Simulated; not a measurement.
# OsF6K, PBE: a self-consistent calculation at fixed positions

Program: an electronic-structure code (development build), plane waves with its own PAW datasets. The cell is strained, with displaced atoms. It was generated, and needn't be a real material.

## Input

Lengths are in Å, energies in eV and positions fractional. Keys for the starting density, mixing and convergence are left out.

```yaml
crystal:
  lattice:
    - [5.18016, -0.054457, 0.089758]
    - [-0.701483, 5.156722, -0.05472]
    - [-0.551594, -0.771859, 4.86524]
  atoms:
    - { symbol: Os, position: [0.002993, 0.008363, 0.008401] }
    - { symbol: F, position: [0.707107, 0.794704, 0.087827] }
    - { symbol: F, position: [0.089909, 0.714373, 0.766378] }
    - { symbol: F, position: [0.802736, 0.121258, 0.739791] }
    - { symbol: F, position: [0.289781, 0.213248, 0.883722] }
    - { symbol: F, position: [0.890467, 0.269316, 0.221016] }
    - { symbol: F, position: [0.201271, 0.895414, 0.274236] }
    - { symbol: K, position: [0.506361, 0.512156, 0.497411] }
kpoints:
  mp_grid: { grid: [4, 4, 4], shift: [0.5, 0.0, 0.0] }
magnetization:
  spin_polarized: false
scf:
  occupations: { method: fermi_dirac }
  lower_state_search: "off"
hamiltonian:
  pseudopotentials: { kind: paw }
  xc: pbe
basis:
  ecutwfc: 420
```

## Result

- Free energy: -17771.8890 eV per cell, -2221.4861 eV per atom (its zero depends on the PAW datasets)
- Energy extrapolated to zero smearing: -17771.6985 eV per cell
- Valence electrons: 67
- k-points at the start of the run: 32
- Spin: not polarised

Electrons near each atom are the smooth valence density's integral over a sphere (radii in Å: Os 1.40, F 0.96, K 1.40). The spheres may overlap, only waves up to 11 Å⁻¹ are summed, and the values aren't ionic charges.

| Atom | Electrons |
|---|---|
| Os 1 | 16.24 |
| F 2 | 6.74 |
| F 3 | 6.71 |
| F 4 | 6.76 |
| F 5 | 6.71 |
| F 6 | 6.79 |
| F 7 | 6.76 |
| K 8 | 7.78 |

Long-wave Fourier components of the smooth valence density, as the integral over the cell of the density times exp(-iG·r), in electrons:

| h k l | d, Å | Re | Im |
|---|---|---|---|
| 1 0 0 | 5.091 | 16.7 | 0.59 |
| 0 1 0 | 5.078 | 16.3 | -0.80 |
| 0 0 1 | 4.867 | 16.1 | 0.38 |
| 1 -1 0 | 3.927 | 14.2 | 0.66 |
| 0 1 -1 | 3.846 | 14.9 | 0.17 |
| 1 0 -1 | 3.744 | 12.3 | 0.95 |
| 1 1 0 | 3.336 | 18.4 | -1.20 |
| 1 0 1 | 3.329 | 16.1 | 1.06 |
| 0 1 1 | 3.255 | 18.7 | -2.40 |
| 1 -1 1 | 3.114 | 11.7 | 1.25 |
| 1 1 -1 | 3.026 | 10.1 | 2.08 |
| 1 -1 -1 | 3.001 | 9.90 | 1.58 |
| 2 0 0 | 2.546 | -1.77 | -0.21 |
| 1 1 1 | 2.541 | -18.8 | -1.65 |

This state isn't known to be the ground state.
